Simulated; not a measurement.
# NaBa2ReO6, revPBE: a self-consistent calculation at fixed positions

Program: an electronic-structure code (development build), plane waves with its own PAW datasets. The cell is strained, with displaced atoms. It was generated, and needn't be a real material.

## Input

Lengths are in Å, energies in eV and positions fractional. Keys for the starting density, mixing and convergence are left out.

```yaml
crystal:
  lattice:
    - [0.135048, 3.994357, 3.869526]
    - [4.269949, -0.142627, 4.147201]
    - [4.204456, 4.206539, -0.077134]
  atoms:
    - { symbol: Na, position: [0.496506, 0.494462, 0.499003] }
    - { symbol: Ba, position: [0.256321, 0.250203, 0.245801] }
    - { symbol: Ba, position: [0.743292, 0.747888, 0.751859] }
    - { symbol: Re, position: [0.000423, 0.002216, 0.997234] }
    - { symbol: O, position: [0.779538, 0.22661, 0.224114] }
    - { symbol: O, position: [0.221588, 0.777184, 0.235245] }
    - { symbol: O, position: [0.223528, 0.775777, 0.77574] }
    - { symbol: O, position: [0.770243, 0.223622, 0.77397] }
    - { symbol: O, position: [0.224773, 0.217567, 0.778228] }
    - { symbol: O, position: [0.770953, 0.773464, 0.226437] }
kpoints:
  mp_grid: { grid: [4, 4, 4], shift: [0.5, 0.0, 0.0] }
magnetization:
  spin_polarized: false
scf:
  occupations: { method: gaussian, width: 0.1139 }
  lower_state_search: "off"
hamiltonian:
  pseudopotentials: { kind: paw }
  xc: revpbe
basis:
  ecutwfc: 420
```

## Result

- Free energy: -27698.0764 eV per cell, -2769.8076 eV per atom (its zero depends on the PAW datasets)
- Energy extrapolated to zero smearing: -27698.0764 eV per cell
- Valence electrons: 80
- k-points at the start of the run: 32
- Spin: not polarised

Electrons near each atom are the smooth valence density's integral over a sphere (radii in Å: Na 1.40, Ba 1.40, Re 1.40, O 0.95). The spheres may overlap, only waves up to 11 Å⁻¹ are summed, and the values aren't ionic charges.

| Atom | Electrons |
|---|---|
| Na 1 | 8.66 |
| Ba 2 | 7.38 |
| Ba 3 | 7.38 |
| Re 4 | 15.30 |
| O 5 | 5.75 |
| O 6 | 5.72 |
| O 7 | 5.75 |
| O 8 | 5.74 |
| O 9 | 5.82 |
| O 10 | 5.75 |

Long-wave Fourier components of the smooth valence density, as its integral over the cell times exp(-iG·r), in electrons:

| h k l | d, Å | Re | Im |
|---|---|---|---|
| 0 1 0 | 4.955 | 8.96 | -0.35 |
| 0 0 1 | 4.847 | 8.60 | 0.03 |
| 1 1 1 | 4.726 | 8.14 | -0.44 |
| 1 0 0 | 4.523 | 7.76 | -0.12 |
| 0 1 1 | 4.165 | 18.0 | 0.08 |
| 1 0 1 | 4.159 | 17.9 | 0.19 |
| 1 1 0 | 4.032 | 18.1 | -0.17 |
| 0 1 -1 | 3.030 | 13.5 | -0.75 |
| 1 1 2 | 2.973 | 12.9 | 1.31 |
| 1 2 1 | 2.972 | 13.1 | 0.35 |
| 1 -1 0 | 2.914 | 12.8 | -0.39 |
| 1 0 -1 | 2.827 | 12.3 | 0.24 |
| 2 1 1 | 2.777 | 11.7 | -0.10 |
| 1 0 2 | 2.566 | -0.06 | 0.08 |

This state isn't known to be the ground state.
